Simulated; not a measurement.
# GeLuO2, HSE06: a self-consistent calculation at fixed positions

Program: an electronic-structure code (development build), plane waves with its own PAW datasets. The cell is a known structure type with other elements put in, at an estimated volume. It was generated, and needn't be a real material.

## Input

Lengths are in Å, energies in eV and positions fractional. Keys for the starting density, mixing and convergence are left out.

```yaml
crystal:
  lattice:
    - [2.961763, 0.0, 0.0]
    - [-1.480882, 2.564965, 0.0]
    - [0.0, -1.709974, 5.560562]
  atoms:
    - { symbol: Ge, position: [0.0, 0.0, 0.0] }
    - { symbol: Lu, position: [0.5, 0.0, 0.5] }
    - { symbol: O, position: [0.223, 0.446, 0.669] }
    - { symbol: O, position: [0.777, 0.554, 0.331] }
kpoints:
  mp_grid: { grid: [5, 5, 2], shift: [0, 0, 0] }
magnetization:
  spin_polarized: false
scf:
  occupations: { method: fermi_dirac }
hamiltonian:
  pseudopotentials: { kind: paw }
  xc: hse06
basis:
  ecutwfc: 420
```

## Result

The hybrid ran on the mesh above. Its free energy and density were then corrected to a 7×7×3 mesh, by adding the change that a PBE run showed between the two meshes.

- Free energy: -20161.1091 eV per cell, -5040.2773 eV per atom (its zero depends on the PAW datasets)
- Valence electrons: 51
- k-points at the start of the run: 18
- Spin: not polarised

Electrons near each atom are the smooth valence density's integral over a sphere (radii in Å: Ge 1.40, Lu 1.40, O 0.95). The spheres may overlap, only waves up to 11 Å⁻¹ are summed, and the values aren't ionic charges.

| Atom | Electrons |
|---|---|
| Ge 1 | 12.65 |
| Lu 2 | 24.84 |
| O 3 | 6.02 |
| O 4 | 6.02 |

Long-wave Fourier components of the smooth valence density, as its integral over the cell times exp(-iG·r), in electrons:

| h k l | d, Å | Re | Im |
|---|---|---|---|
| 0 0 1 | 5.561 | -15.2 | 0.00 |
| 0 0 2 | 2.780 | 21.4 | 0.00 |
| 1 0 0 | 2.535 | -5.56 | 0.00 |
| 1 -1 0 | 2.535 | -5.56 | 0.00 |
| 0 1 -1 | 2.535 | -5.56 | 0.00 |
| 0 1 0 | 2.452 | 16.2 | 0.00 |
| 1 0 -1 | 2.452 | 16.2 | 0.00 |
| 1 -1 1 | 2.452 | 16.2 | 0.00 |
| 1 0 1 | 2.185 | 27.0 | 0.00 |
| 0 1 -2 | 2.185 | 27.0 | 0.00 |
| 1 -1 -1 | 2.185 | 27.0 | 0.00 |
| 1 0 -2 | 2.034 | -0.63 | 0.00 |
| 1 -1 2 | 2.034 | -0.63 | 0.00 |
| 0 1 1 | 2.034 | -0.63 | 0.00 |

This state isn't known to be the ground state.
